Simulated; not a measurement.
# P4Li14, PBE: a self-consistent calculation at fixed positions

Program: an electronic-structure code (development build), plane waves with its own PAW datasets. The cell is a slab in vacuum. It was generated, and needn't be a real material.

## Input

Lengths are in Å, energies in eV and positions fractional. Keys for the starting density, mixing and convergence are left out.

```yaml
crystal:
  lattice:
    - [9.405033, 0.0, 0.0]
    - [-0.853335, 4.292632, 0.0]
    - [0.0, 0.0, 19.531076]
  atoms:
    - { symbol: P, position: [0.17552, 0.914527, 0.092449] }
    - { symbol: P, position: [0.022512, 0.246826, 0.24823] }
    - { symbol: P, position: [0.612476, 0.596081, 0.108158] }
    - { symbol: P, position: [0.492109, 0.109039, 0.280348] }
    - { symbol: Li, position: [0.919124, 0.694179, 0.004709] }
    - { symbol: Li, position: [0.748111, 0.212446, 0.193078] }
    - { symbol: Li, position: [0.913478, 0.834291, 0.177658] }
    - { symbol: Li, position: [0.773009, 0.20565, 0.354081] }
    - { symbol: Li, position: [0.461187, 0.980046, 0.13329] }
    - { symbol: Li, position: [0.275842, 0.468584, 0.320478] }
    - { symbol: Li, position: [0.378779, 0.427918, 0.052218] }
    - { symbol: Li, position: [0.210698, 0.876788, 0.210741] }
    - { symbol: Li, position: [0.189427, 0.420108, 0.162556] }
    - { symbol: Li, position: [0.021298, 0.768894, 0.320163] }
    - { symbol: Li, position: [0.709022, 0.113414, 0.01832] }
    - { symbol: Li, position: [0.447793, 0.543107, 0.195932] }
    - { symbol: Li, position: [0.912196, 0.269233, 0.084025] }
    - { symbol: Li, position: [0.767912, 0.711424, 0.270063] }
kpoints:
  mp_grid: { grid: [2, 4, 1], shift: [0.5, 0.0, 0.0] }
magnetization:
  spin_polarized: false
scf:
  occupations: { method: fermi_dirac }
  lower_state_search: "off"
hamiltonian:
  pseudopotentials: { kind: paw }
  xc: pbe
basis:
  ecutwfc: 420
```

## Result

- Free energy: -5890.4795 eV per cell, -327.2489 eV per atom (its zero depends on the PAW datasets)
- Energy extrapolated to zero smearing: -5890.3517 eV per cell
- Valence electrons: 62
- k-points at the start of the run: 4
- Spin: not polarised

Electrons near each atom are the smooth valence density's integral over a sphere (radii in Å: P 1.39, Li 1.40). The spheres may overlap, only waves up to 11 Å⁻¹ are summed, and the values aren't ionic charges.

| Atom | Electrons |
|---|---|
| P 1 | 4.29 |
| P 2 | 4.38 |
| P 3 | 4.32 |
| P 4 | 4.13 |
| Li 5 | 2.40 |
| Li 6 | 2.61 |
| Li 7 | 2.77 |
| Li 8 | 2.37 |
| Li 9 | 2.78 |
| Li 10 | 2.38 |
| Li 11 | 2.55 |
| Li 12 | 2.87 |
| Li 13 | 2.99 |
| Li 14 | 2.62 |
| Li 15 | 2.47 |
| Li 16 | 2.90 |
| Li 17 | 2.52 |
| Li 18 | 2.52 |

Long-wave Fourier components of the smooth valence density, as its integral over the cell times exp(-iG·r), in electrons:

| h k l | d, Å | Re | Im |
|---|---|---|---|
| 0 0 1 | 19.531 | 21.1 | -44.7 |
| 0 0 2 | 9.765 | -14.1 | -16.9 |
| 1 0 0 | 9.225 | 2.24 | 1.29 |
| 1 0 1 | 8.341 | -1.18 | -0.72 |
| 1 0 -1 | 8.341 | 0.73 | 1.61 |
| 1 0 2 | 6.706 | -3.42 | 4.91 |
| 1 0 -2 | 6.706 | 2.01 | 0.57 |
| 0 0 3 | 6.510 | 0.77 | -0.02 |
| 1 0 3 | 5.319 | 2.26 | 6.60 |
| 1 0 -3 | 5.319 | 2.45 | 1.50 |
| 0 0 4 | 4.883 | 1.26 | -7.88 |
| 2 0 0 | 4.612 | 0.35 | 1.33 |
| 2 0 1 | 4.489 | -0.09 | -1.18 |
| 2 0 -1 | 4.489 | -0.17 | 1.20 |

This state isn't known to be the ground state.
